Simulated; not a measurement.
# Bi2O6Al2, a composed functional: a self-consistent calculation at fixed positions

Program: an electronic-structure code (development build), plane waves with its own PAW datasets. The cell is strained, with displaced atoms. It was generated, and needn't be a real material.

## Input

Lengths are in Å, energies in eV and positions fractional. Keys for the starting density, mixing and convergence are left out.

```yaml
crystal:
  lattice:
    - [2.594138, 4.644177, -0.131928]
    - [-2.916316, 4.830187, -0.113396]
    - [0.092002, -3.275755, 4.614337]
  atoms:
    - { symbol: Bi, position: [0.966593, 0.010727, 0.972581] }
    - { symbol: Bi, position: [0.528636, 0.468033, 0.512195] }
    - { symbol: O, position: [0.460307, 0.421071, 0.845589] }
    - { symbol: O, position: [0.915229, 0.503583, 0.884817] }
    - { symbol: O, position: [0.419706, 0.993269, 0.873334] }
    - { symbol: O, position: [0.46887, 0.936778, 0.380183] }
    - { symbol: O, position: [0.925272, 0.975598, 0.345746] }
    - { symbol: O, position: [0.981198, 0.406101, 0.367218] }
    - { symbol: Al, position: [0.266951, 0.236374, 0.704614] }
    - { symbol: Al, position: [0.728198, 0.728293, 0.157677] }
kpoints:
  mp_grid: { grid: [3, 2, 2], shift: [0, 0, 0] }
magnetization:
  spin_polarized: false
scf:
  occupations: { method: fermi_dirac }
hamiltonian:
  pseudopotentials: { kind: paw }
  xc: { exchange: pbe, correlation: pbe, exx: { coeff: 0.362 } }
basis:
  ecutwfc: 420
```

## Result

The hybrid ran on the mesh above. Its free energy and density were then corrected to a 4×4×4 mesh, by adding the change that a PBE run showed between the two meshes.

- Free energy: -29276.9593 eV per cell, -2927.6959 eV per atom (its zero depends on the PAW datasets)
- Valence electrons: 72
- k-points at the start of the run: 8
- Spin: not polarised

Electrons near each atom are the smooth valence density's integral over a sphere (radii in Å: Bi 1.40, O 0.95, Al 1.40). The spheres may overlap, only waves up to 11 Å⁻¹ are summed, and the values aren't ionic charges.

| Atom | Electrons |
|---|---|
| Bi 1 | 12.51 |
| Bi 2 | 12.64 |
| O 3 | 5.99 |
| O 4 | 5.87 |
| O 5 | 5.81 |
| O 6 | 5.74 |
| O 7 | 5.81 |
| O 8 | 5.73 |
| Al 9 | 5.10 |
| Al 10 | 3.73 |

Long-wave Fourier components of the smooth valence density, as its integral over the cell times exp(-iG·r), in electrons:

| h k l | d, Å | Re | Im |
|---|---|---|---|
| 0 1 0 | 4.583 | 1.35 | -5.18 |
| 1 1 -1 | 4.536 | 0.42 | 0.24 |
| 0 0 1 | 4.528 | 0.37 | 2.46 |
| 1 0 0 | 4.329 | -0.87 | 4.80 |
| 0 1 -1 | 4.010 | 9.13 | 7.64 |
| 1 0 -1 | 3.880 | 9.75 | 7.18 |
| 1 1 0 | 3.787 | 8.11 | -3.40 |
| 1 1 -2 | 2.828 | 7.62 | 5.28 |
| 1 2 -1 | 2.817 | 6.54 | -0.15 |
| 0 1 1 | 2.767 | 10.9 | -5.52 |
| 1 -1 0 | 2.750 | 6.83 | -1.89 |
| 1 0 1 | 2.693 | 11.8 | -7.15 |
| 2 1 -1 | 2.656 | 5.61 | -0.64 |
| 1 2 -2 | 2.438 | -0.87 | -4.31 |

This state isn't known to be the ground state.
